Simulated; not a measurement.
# S7Sc4Mn2, r2SCAN: a self-consistent calculation at fixed positions

Program: an electronic-structure code (development build), plane waves with its own PAW datasets. The cell is a crystal's, with a point defect. It was generated, and needn't be a real material.

## Input

Lengths are in Å, energies in eV and positions fractional. Keys for the starting density, mixing and convergence are left out.

```yaml
crystal:
  lattice:
    - [-0.001624, 5.391452, 5.387416]
    - [5.380835, 0.003848, 5.381944]
    - [5.385862, 5.391008, -0.001179]
  atoms:
    - { symbol: S, position: [0.281419, 0.272526, 0.230166] }
    - { symbol: S, position: [0.257157, 0.736141, 0.725726] }
    - { symbol: S, position: [0.230667, 0.278486, 0.72132] }
    - { symbol: S, position: [0.740633, 0.26284, 0.740977] }
    - { symbol: S, position: [0.724515, 0.255284, 0.26158] }
    - { symbol: S, position: [0.282426, 0.707247, 0.278643] }
    - { symbol: S, position: [0.747235, 0.705216, 0.292258] }
    - { symbol: Sc, position: [0.481002, 0.490128, 0.522426] }
    - { symbol: Sc, position: [0.982792, 0.507047, 0.505055] }
    - { symbol: Sc, position: [0.52265, 0.50198, 0.983622] }
    - { symbol: Sc, position: [0.55949, 0.96707, 0.471862] }
    - { symbol: Mn, position: [0.116408, 0.120081, 0.142119] }
    - { symbol: Mn, position: [0.881683, 0.863971, 0.882299] }
kpoints:
  mp_grid: { grid: [3, 3, 3], shift: [0.0, 0.0, 0.0] }
magnetization:
  spin_polarized: false
scf:
  occupations: { method: fermi_dirac }
  lower_state_search: "off"
hamiltonian:
  pseudopotentials: { kind: paw }
  xc: r2scan
basis:
  ecutwfc: 500
```

## Result

- Free energy: -22722.9991 eV per cell, -1747.9230 eV per atom (its zero depends on the PAW datasets)
- Energy extrapolated to zero smearing: -22722.8371 eV per cell
- Valence electrons: 116
- k-points at the start of the run: 14
- Spin: not polarised

Electrons near each atom are the smooth valence density's integral over a sphere (radii in Å: S 1.32, Sc 1.40, Mn 1.40). The spheres may overlap, only waves up to 11 Å⁻¹ are summed, and the values aren't ionic charges.

| Atom | Electrons |
|---|---|
| S 1 | 5.32 |
| S 2 | 5.40 |
| S 3 | 5.37 |
| S 4 | 5.41 |
| S 5 | 5.44 |
| S 6 | 5.41 |
| S 7 | 5.50 |
| Sc 8 | 9.70 |
| Sc 9 | 9.48 |
| Sc 10 | 9.38 |
| Sc 11 | 9.40 |
| Mn 12 | 13.94 |
| Mn 13 | 13.99 |

Long-wave Fourier components of the smooth valence density, as its integral over the cell times exp(-iG·r), in electrons:

| h k l | d, Å | Re | Im |
|---|---|---|---|
| 1 0 0 | 6.222 | -0.58 | -0.29 |
| 0 0 1 | 6.222 | -3.82 | -5.31 |
| 1 1 1 | 6.220 | -0.56 | 4.94 |
| 0 1 0 | 6.214 | -5.37 | -2.55 |
| 1 0 1 | 5.389 | 5.08 | 0.51 |
| 1 1 0 | 5.385 | 5.85 | 2.66 |
| 0 1 1 | 5.384 | 4.31 | -5.63 |
| 2 1 1 | 3.811 | -26.5 | 6.32 |
| 1 1 2 | 3.810 | -26.6 | -0.02 |
| 1 0 -1 | 3.810 | 18.6 | -1.60 |
| 0 1 -1 | 3.808 | 20.5 | 2.17 |
| 1 -1 0 | 3.808 | 21.1 | 2.27 |
| 1 2 1 | 3.805 | -27.0 | -0.67 |
| 2 1 2 | 3.250 | -26.3 | -3.17 |

This state isn't known to be the ground state.
